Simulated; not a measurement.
# CeHg2, r2SCAN: a self-consistent calculation at fixed positions

Program: an electronic-structure code (development build), plane waves with its own PAW datasets. The cell matches entry 1525027 of the Crystallography Open Database, at 1.014 times its volume per atom.

## Input

Lengths are in Å, energies in eV and positions fractional. Keys for the starting density, mixing and convergence are left out.

```yaml
crystal:
  lattice:
    - [4.9644382, 0.0, 0.0]
    - [-2.4822191, 4.29933206, 0.0]
    - [0.0, 0.0, 3.55607269]
  atoms:
    - { symbol: Ce, position: [0.0, 0.0, 0.0] }
    - { symbol: Hg, position: [0.3333, 0.6667, 0.5] }
    - { symbol: Hg, position: [0.6666, 0.3333, 0.5] }
kpoints:
  mp_grid: { grid: [4, 4, 5], shift: [0.0, 0.0, 0.5] }
magnetization:
  spin_polarized: false
scf:
  occupations: { method: fermi_dirac }
  lower_state_search: standard
hamiltonian:
  pseudopotentials: { kind: paw }
  xc: r2scan
basis:
  ecutwfc: 500
```

## Result

- Free energy: -34246.5954 eV per cell, -11415.5318 eV per atom (its zero depends on the PAW datasets)
- Energy extrapolated to zero smearing: -34246.4732 eV per cell
- Valence electrons: 52
- k-points at the start of the run: 21
- Spin: not polarised

Electrons near each atom are the smooth valence density's integral over a sphere (radii in Å: Ce 1.40, Hg 1.40). The spheres may overlap, only waves up to 11 Å⁻¹ are summed, and the values aren't ionic charges.

| Atom | Electrons |
|---|---|
| Ce 1 | 9.26 |
| Hg 2 | 18.70 |
| Hg 3 | 18.70 |

Long-wave Fourier components of the smooth valence density, as its integral over the cell times exp(-iG·r), in electrons:

| h k l | d, Å | Re | Im |
|---|---|---|---|
| 0 1 0 | 4.299 | -8.53 | 0.00 |
| 1 0 0 | 4.299 | -8.54 | 0.00 |
| 1 -1 0 | 4.299 | -8.54 | 0.00 |
| 0 0 1 | 3.556 | -22.6 | 0.00 |
| 0 1 1 | 2.740 | 15.3 | 0.00 |
| 0 1 -1 | 2.740 | 15.3 | 0.00 |
| 1 0 1 | 2.740 | 15.3 | 0.00 |
| 1 0 -1 | 2.740 | 15.3 | 0.00 |
| 1 -1 1 | 2.740 | 15.3 | 0.00 |
| 1 -1 -1 | 2.740 | 15.3 | 0.00 |
| 1 1 0 | 2.482 | 23.8 | 0.01 |
| 1 -2 0 | 2.482 | 23.8 | 0.01 |
| 2 -1 0 | 2.482 | 23.8 | 0.01 |
| 0 2 0 | 2.150 | -6.55 | 0.00 |

This state isn't known to be the ground state.
